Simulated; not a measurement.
# Zr2Si2Se2, PBE: a self-consistent calculation at fixed positions

Program: an electronic-structure code (development build), plane waves with its own PAW datasets. The cell is a known structure type with other elements put in, then strained and with its atoms displaced. It was generated, and needn't be a real material.

## Input

Lengths are in Å, energies in eV and positions fractional. Keys for the starting density, mixing and convergence are left out.

```yaml
crystal:
  lattice:
    - [3.626325, -0.012496, 0.018418]
    - [-0.012496, 3.553417, 0.01824]
    - [0.042213, 0.041806, 8.188868]
  atoms:
    - { symbol: Zr, position: [0.992449, 0.490537, 0.263205] }
    - { symbol: Zr, position: [0.486615, 0.994904, 0.74669] }
    - { symbol: Si, position: [0.993316, 0.000173, 0.003446] }
    - { symbol: Si, position: [0.498159, 0.490701, 0.997476] }
    - { symbol: Se, position: [0.000295, 0.497237, 0.618973] }
    - { symbol: Se, position: [0.506677, 0.013505, 0.38573] }
kpoints:
  mp_grid: { grid: [5, 5, 3], shift: [0.5, 0.5, 0.0] }
magnetization:
  spin_polarized: false
scf:
  occupations: { method: fermi_dirac }
  lower_state_search: "off"
hamiltonian:
  pseudopotentials: { kind: paw }
  xc: pbe
basis:
  ecutwfc: 420
```

## Result

- Free energy: -20583.7481 eV per cell, -3430.6247 eV per atom (its zero depends on the PAW datasets)
- Energy extrapolated to zero smearing: -20583.7227 eV per cell
- Valence electrons: 64
- k-points at the start of the run: 38
- Spin: not polarised

Electrons near each atom are the smooth valence density's integral over a sphere (radii in Å: Zr 1.40, Si 1.40, Se 1.40). The spheres may overlap, only waves up to 11 Å⁻¹ are summed, and the values aren't ionic charges.

| Atom | Electrons |
|---|---|
| Zr 1 | 10.16 |
| Zr 2 | 10.18 |
| Si 3 | 3.61 |
| Si 4 | 3.61 |
| Se 5 | 15.25 |
| Se 6 | 15.27 |

Long-wave Fourier components of the smooth valence density, as the integral over the cell of the density times exp(-iG·r), in electrons:

| h k l | d, Å | Re | Im |
|---|---|---|---|
| 0 0 1 | 8.188 | -16.7 | 0.35 |
| 0 0 2 | 4.094 | -9.02 | 0.88 |
| 1 0 0 | 3.626 | 0.02 | 0.27 |
| 0 1 0 | 3.553 | -0.02 | -1.53 |
| 1 0 1 | 3.328 | 1.03 | 1.92 |
| 1 0 -1 | 3.303 | -1.41 | -2.61 |
| 0 1 1 | 3.272 | -0.90 | -1.58 |
| 0 1 -1 | 3.247 | 1.31 | 3.27 |
| 0 0 3 | 2.729 | 15.0 | -0.68 |
| 1 0 2 | 2.728 | -1.05 | -19.1 |
| 1 0 -2 | 2.701 | -0.04 | 19.5 |
| 0 1 2 | 2.697 | 1.26 | 19.0 |
| 0 1 -2 | 2.670 | -0.22 | -18.9 |
| 1 -1 0 | 2.547 | -27.7 | -0.42 |

This state isn't known to be the ground state.
